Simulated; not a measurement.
# Ni5Dy, a composed functional: a self-consistent calculation at fixed positions

Program: an electronic-structure code (development build), plane waves with its own PAW datasets. The cell is a known structure type with other elements put in, then strained and with its atoms displaced. It was generated, and needn't be a real material.

## Input

Lengths are in Å, energies in eV and positions fractional. Keys for the starting density, mixing and convergence are left out.

```yaml
crystal:
  lattice:
    - [4.957046, 0.128309, 0.069305]
    - [-2.367404, 4.068477, -0.061378]
    - [0.056764, -0.025276, 3.852534]
  atoms:
    - { symbol: Ni, position: [0.508516, 0.999403, 0.494031] }
    - { symbol: Ni, position: [0.500455, 0.50083, 0.494392] }
    - { symbol: Ni, position: [0.001355, 0.50112, 0.50266] }
    - { symbol: Dy, position: [0.005368, 0.997693, 0.994584] }
    - { symbol: Ni, position: [0.320604, 0.66113, 0.997993] }
    - { symbol: Ni, position: [0.659747, 0.335129, 0.006613] }
kpoints:
  mp_grid: { grid: [4, 4, 5], shift: [0.5, 0.0, 0.5] }
magnetization:
  spin_polarized: false
scf:
  occupations: { method: fermi_dirac }
  lower_state_search: standard
hamiltonian:
  pseudopotentials: { kind: paw }
  xc: { exchange: r2scan, correlation: pbe }
basis:
  ecutwfc: 500
```

## Result

- Free energy: -39836.4745 eV per cell, -6639.4124 eV per atom (its zero depends on the PAW datasets)
- Energy extrapolated to zero smearing: -39836.2585 eV per cell
- Valence electrons: 110
- k-points at the start of the run: 40
- Spin: not polarised

Electrons near each atom are the smooth valence density's integral over a sphere (radii in Å: Ni 1.38, Dy 1.40). The spheres may overlap, only waves up to 11 Å⁻¹ are summed, and the values aren't ionic charges.

| Atom | Electrons |
|---|---|
| Ni 1 | 17.99 |
| Ni 2 | 18.02 |
| Ni 3 | 17.93 |
| Dy 4 | 17.91 |
| Ni 5 | 17.99 |
| Ni 6 | 17.99 |

Long-wave Fourier components of the smooth valence density, as its integral over the cell times exp(-iG·r), in electrons:

| h k l | d, Å | Re | Im |
|---|---|---|---|
| 1 0 0 | 4.348 | -15.2 | -0.71 |
| 1 -1 0 | 4.150 | -15.5 | -0.56 |
| 0 1 0 | 4.128 | -16.3 | 0.28 |
| 0 0 1 | 3.851 | -0.34 | -0.78 |
| 1 0 1 | 2.909 | 13.4 | -0.02 |
| 1 -1 1 | 2.868 | 11.7 | -1.68 |
| 1 0 -1 | 2.857 | 11.9 | -3.69 |
| 0 1 -1 | 2.836 | 12.2 | -0.54 |
| 0 1 1 | 2.796 | 10.8 | 0.16 |
| 1 -1 -1 | 2.779 | 12.5 | -2.39 |
| 2 -1 0 | 2.475 | 22.7 | 0.64 |
| 1 1 0 | 2.461 | 22.7 | 2.29 |
| 1 -2 0 | 2.353 | 22.0 | 0.97 |
| 2 0 0 | 2.174 | 31.1 | -3.55 |

This state isn't known to be the ground state.
